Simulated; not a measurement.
# Bi2Ba4Sb4, r2SCAN: a self-consistent calculation at fixed positions

Program: an electronic-structure code (development build), plane waves with its own PAW datasets. The cell is disordered. It was generated, and needn't be a real material.

## Input

Lengths are in Å, energies in eV and positions fractional. Keys for the starting density, mixing and convergence are left out.

```yaml
crystal:
  lattice:
    - [6.806818, 1.571453, 0.442784]
    - [-0.464463, 8.730801, 0.674564]
    - [-0.017768, 0.107687, 6.867396]
  atoms:
    - { symbol: Bi, position: [0.314142, 0.178167, 0.763197] }
    - { symbol: Bi, position: [0.315375, 0.799975, 0.058266] }
    - { symbol: Ba, position: [0.517364, 0.821653, 0.573393] }
    - { symbol: Ba, position: [0.06571, 0.625323, 0.607615] }
    - { symbol: Ba, position: [0.839666, 0.997282, 0.161385] }
    - { symbol: Ba, position: [0.721786, 0.435202, 0.307113] }
    - { symbol: Sb, position: [0.883818, 0.31723, 0.842101] }
    - { symbol: Sb, position: [0.892736, 0.020087, 0.656151] }
    - { symbol: Sb, position: [0.252272, 0.210533, 0.30969] }
    - { symbol: Sb, position: [0.462244, 0.462728, 0.885271] }
kpoints:
  mp_grid: { grid: [3, 2, 3], shift: [0.0, 0.5, 0.5] }
magnetization:
  spin_polarized: false
scf:
  occupations: { method: fermi_dirac }
  lower_state_search: "off"
hamiltonian:
  pseudopotentials: { kind: paw }
  xc: r2scan
basis:
  ecutwfc: 500
```

## Result

- Free energy: -74681.4662 eV per cell, -7468.1466 eV per atom (its zero depends on the PAW datasets)
- Energy extrapolated to zero smearing: -74681.3406 eV per cell
- Valence electrons: 130
- k-points at the start of the run: 9
- Spin: not polarised

Electrons near each atom are the smooth valence density's integral over a sphere (radii in Å: Bi 1.40, Ba 1.40, Sb 1.40). The spheres may overlap, only waves up to 11 Å⁻¹ are summed, and the values aren't ionic charges.

| Atom | Electrons |
|---|---|
| Bi 1 | 12.77 |
| Bi 2 | 12.81 |
| Ba 3 | 7.37 |
| Ba 4 | 7.36 |
| Ba 5 | 7.36 |
| Ba 6 | 7.33 |
| Sb 7 | 13.11 |
| Sb 8 | 13.09 |
| Sb 9 | 12.95 |
| Sb 10 | 13.06 |

Long-wave Fourier components of the smooth valence density, as its integral over the cell times exp(-iG·r), in electrons:

| h k l | d, Å | Re | Im |
|---|---|---|---|
| 0 1 0 | 8.601 | 6.73 | -20.1 |
| 1 0 0 | 6.881 | -0.99 | -11.5 |
| 0 0 1 | 6.831 | 6.73 | 21.4 |
| 1 1 0 | 5.890 | 12.1 | -10.8 |
| 0 1 1 | 5.579 | -1.05 | -4.01 |
| 0 1 -1 | 5.146 | -17.4 | 1.33 |
| 1 -1 0 | 4.972 | 11.2 | 5.91 |
| 1 0 1 | 4.971 | -14.7 | -2.41 |
| 1 0 -1 | 4.734 | -6.09 | -10.1 |
| 1 1 1 | 4.695 | 15.0 | -0.71 |
| 0 2 0 | 4.301 | -5.72 | 6.54 |
| 1 1 -1 | 4.258 | 24.5 | -13.2 |
| 1 -1 -1 | 4.044 | -0.27 | 0.04 |
| 1 -1 1 | 3.996 | -14.0 | 1.17 |

This state isn't known to be the ground state.
